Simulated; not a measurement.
# O6B2Sc2, a composed functional: a self-consistent calculation at fixed positions

Program: an electronic-structure code (development build), plane waves with its own PAW datasets. The cell is strained, with displaced atoms. It was generated, and needn't be a real material.

## Input

Lengths are in Å, energies in eV and positions fractional. Keys for the starting density, mixing and convergence are left out.

```yaml
crystal:
  lattice:
    - [4.752535, -0.011502, -0.012175]
    - [-2.386228, 4.182383, 0.009893]
    - [-2.392633, 1.402669, 5.222277]
  atoms:
    - { symbol: O, position: [0.959575, 0.744036, 0.739213] }
    - { symbol: O, position: [0.22573, 0.427193, 0.747497] }
    - { symbol: O, position: [0.552568, 0.103917, 0.733011] }
    - { symbol: O, position: [0.066072, 0.282161, 0.257077] }
    - { symbol: O, position: [0.771385, 0.535602, 0.249879] }
    - { symbol: O, position: [0.434002, 0.945477, 0.229916] }
    - { symbol: B, position: [0.25106, 0.762187, 0.747803] }
    - { symbol: B, position: [0.731076, 0.255767, 0.249379] }
    - { symbol: Sc, position: [0.013674, 0.008357, 0.016421] }
    - { symbol: Sc, position: [0.478664, 0.490088, 0.500477] }
kpoints:
  mp_grid: { grid: [5, 5, 4], shift: [0.0, 0.5, 0.0] }
magnetization:
  spin_polarized: false
scf:
  occupations: { method: fermi_dirac }
  lower_state_search: "off"
hamiltonian:
  pseudopotentials: { kind: paw }
  xc: { exchange: r2scan, correlation: pbe }
basis:
  ecutwfc: 500
```

## Result

- Free energy: -8020.8399 eV per cell, -802.0840 eV per atom (its zero depends on the PAW datasets)
- Energy extrapolated to zero smearing: -8020.8399 eV per cell
- Valence electrons: 64
- k-points at the start of the run: 51
- Spin: not polarised

Electrons near each atom are the smooth valence density's integral over a sphere (radii in Å: O 0.95, B 1.15, Sc 1.40). The spheres may overlap, only waves up to 11 Å⁻¹ are summed, and the values aren't ionic charges.

| Atom | Electrons |
|---|---|
| O 1 | 5.97 |
| O 2 | 5.83 |
| O 3 | 5.85 |
| O 4 | 5.89 |
| O 5 | 6.05 |
| O 6 | 5.91 |
| B 7 | 4.35 |
| B 8 | 5.02 |
| Sc 9 | 9.79 |
| Sc 10 | 10.14 |

Long-wave Fourier components of the smooth valence density, as the integral over the cell of the density times exp(-iG·r), in electrons:

| h k l | d, Å | Re | Im |
|---|---|---|---|
| 0 0 1 | 5.215 | -0.71 | -0.83 |
| 0 1 0 | 4.034 | -1.97 | -3.44 |
| 1 -1 -1 | 4.007 | -1.48 | -1.23 |
| 1 0 0 | 3.983 | 1.47 | -2.90 |
| 0 1 1 | 3.687 | 9.79 | 0.41 |
| 1 0 -1 | 3.652 | 7.73 | 0.42 |
| 1 -1 0 | 3.651 | 5.75 | -2.29 |
| 0 1 -1 | 2.852 | 15.8 | 0.50 |
| 1 -1 -2 | 2.850 | 19.8 | 1.66 |
| 1 0 1 | 2.832 | 15.8 | -0.31 |
| 0 0 2 | 2.607 | -15.4 | -3.45 |
| 0 1 2 | 2.506 | 2.18 | -1.35 |
| 1 0 -2 | 2.497 | -1.36 | -0.75 |
| 1 -1 1 | 2.490 | 0.64 | 0.07 |

This state isn't known to be the ground state.
